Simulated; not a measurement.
# Si4Nd2Co4, PBE: a self-consistent calculation at fixed positions

Program: an electronic-structure code (development build), plane waves with its own PAW datasets. The cell is a slab in vacuum. It was generated, and needn't be a real material.

## Input

Lengths are in Å, energies in eV and positions fractional. Keys for the starting density, mixing and convergence are left out.

```yaml
crystal:
  lattice:
    - [5.552484, 0.0, 0.0]
    - [1.33179, 3.635996, 0.0]
    - [0.0, 0.0, 17.906273]
  atoms:
    - { symbol: Si, position: [0.404228, 0.272614, 0.090952] }
    - { symbol: Si, position: [0.644681, 0.190821, 0.300193] }
    - { symbol: Si, position: [0.948323, 0.541063, 0.146207] }
    - { symbol: Si, position: [0.238726, 0.39208, 0.350008] }
    - { symbol: Nd, position: [0.035053, 0.039855, 0.024235] }
    - { symbol: Nd, position: [0.319383, 0.832771, 0.219045] }
    - { symbol: Co, position: [0.613844, 0.683004, 0.08022] }
    - { symbol: Co, position: [0.867595, 0.573444, 0.279747] }
    - { symbol: Co, position: [0.768093, 0.11556, 0.163357] }
    - { symbol: Co, position: [0.995414, 0.982905, 0.374173] }
kpoints:
  mp_grid: { grid: [4, 5, 1], shift: [0.0, 0.0, 0.0] }
magnetization:
  spin_polarized: false
scf:
  occupations: { method: fermi_dirac, width: 0.0274 }
  lower_state_search: "off"
hamiltonian:
  pseudopotentials: { kind: paw }
  xc: pbe
basis:
  ecutwfc: 420
```

## Result

- Free energy: -37707.6930 eV per cell, -3770.7693 eV per atom (its zero depends on the PAW datasets)
- Energy extrapolated to zero smearing: -37707.6304 eV per cell
- Valence electrons: 112
- k-points at the start of the run: 11
- Spin: not polarised

Electrons near each atom are the smooth valence density's integral over a sphere (radii in Å: Si 1.40, Nd 1.40, Co 1.39). The spheres may overlap, only waves up to 11 Å⁻¹ are summed, and the values aren't ionic charges.

| Atom | Electrons |
|---|---|
| Si 1 | 3.79 |
| Si 2 | 3.79 |
| Si 3 | 4.20 |
| Si 4 | 3.54 |
| Nd 5 | 11.63 |
| Nd 6 | 11.65 |
| Co 7 | 17.21 |
| Co 8 | 16.97 |
| Co 9 | 17.26 |
| Co 10 | 16.63 |

Long-wave Fourier components of the smooth valence density, as its integral over the cell times exp(-iG·r), in electrons:

| h k l | d, Å | Re | Im |
|---|---|---|---|
| 0 0 1 | 17.906 | 26.7 | -78.6 |
| 0 0 2 | 8.953 | -17.3 | -16.0 |
| 0 0 3 | 5.969 | 10.8 | -13.3 |
| 1 0 0 | 5.214 | 20.2 | 23.9 |
| 1 0 1 | 5.006 | 6.57 | -3.18 |
| 1 0 -1 | 5.006 | -31.7 | 23.8 |
| 1 0 2 | 4.505 | 9.53 | 16.5 |
| 1 0 -2 | 4.505 | -17.3 | -31.0 |
| 0 0 4 | 4.477 | -8.56 | -14.7 |
| 1 0 3 | 3.927 | 25.2 | -3.93 |
| 1 0 -3 | 3.927 | 15.4 | -8.05 |
| 0 1 0 | 3.636 | 15.2 | 12.3 |
| 1 1 0 | 3.624 | 16.0 | -13.4 |
| 0 0 5 | 3.581 | 1.70 | -0.95 |

This state isn't known to be the ground state.
